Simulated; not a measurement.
# Pu2O2Br2, r2SCAN: a self-consistent calculation at fixed positions

Program: an electronic-structure code (development build), plane waves with its own PAW datasets. The cell is a known structure type with other elements put in, at an estimated volume. It was generated, and needn't be a real material.

## Input

Lengths are in Å, energies in eV and positions fractional. Keys for the starting density, mixing and convergence are left out.

```yaml
crystal:
  lattice:
    - [3.850895, 0.0, 0.0]
    - [0.0, 3.850895, 0.0]
    - [0.0, 0.0, 8.735491]
  atoms:
    - { symbol: Pu, position: [0.0, 0.5, 0.13] }
    - { symbol: Pu, position: [0.5, 0.0, 0.87] }
    - { symbol: O, position: [0.0, 0.0, 0.0] }
    - { symbol: O, position: [0.5, 0.5, 0.0] }
    - { symbol: Br, position: [0.0, 0.5, 0.67] }
    - { symbol: Br, position: [0.5, 0.0, 0.33] }
kpoints:
  mp_grid: { grid: [5, 5, 2], shift: [0.0, 0.0, 0.0] }
magnetization:
  spin_polarized: false
scf:
  occupations: { method: fermi_dirac }
  lower_state_search: standard
hamiltonian:
  pseudopotentials: { kind: paw }
  xc: r2scan
basis:
  ecutwfc: 500
```

## Result

- Free energy: -36885.4143 eV per cell, -6147.5690 eV per atom (its zero depends on the PAW datasets)
- Energy extrapolated to zero smearing: -36885.2250 eV per cell
- Valence electrons: 58
- k-points at the start of the run: 26 (the crystal's symmetry wasn't imposed)
- Spin: not polarised

Electrons near each atom are the smooth valence density's integral over a sphere (radii in Å: Pu 1.40, O 0.95, Br 1.40). The spheres may overlap, only waves up to 11 Å⁻¹ are summed, and the values aren't ionic charges.

| Atom | Electrons |
|---|---|
| Pu 1 | 13.42 |
| Pu 2 | 13.42 |
| O 3 | 5.86 |
| O 4 | 5.86 |
| Br 5 | 6.11 |
| Br 6 | 6.11 |

Long-wave Fourier components of the smooth valence density, as the integral over the cell of the density times exp(-iG·r), in electrons:

| h k l | d, Å | Re | Im |
|---|---|---|---|
| 0 0 1 | 8.736 | 25.1 | 0.00 |
| 0 0 2 | 4.368 | 4.33 | 0.00 |
| 0 1 1 | 3.524 | 0.01 | 6.47 |
| 0 1 -1 | 3.524 | 0.03 | -6.45 |
| 1 0 1 | 3.524 | 0.01 | -6.47 |
| 1 0 -1 | 3.524 | 0.03 | 6.45 |
| 0 0 3 | 2.912 | 3.08 | 0.00 |
| 0 1 2 | 2.889 | 0.02 | 18.8 |
| 0 1 -2 | 2.889 | 0.05 | -18.7 |
| 1 0 2 | 2.889 | 0.02 | -18.8 |
| 1 0 -2 | 2.889 | 0.05 | 18.7 |
| 1 1 0 | 2.723 | -9.21 | 0.00 |
| 1 -1 0 | 2.723 | -9.22 | 0.02 |
| 1 1 1 | 2.600 | 1.81 | 0.00 |

This state isn't known to be the ground state.
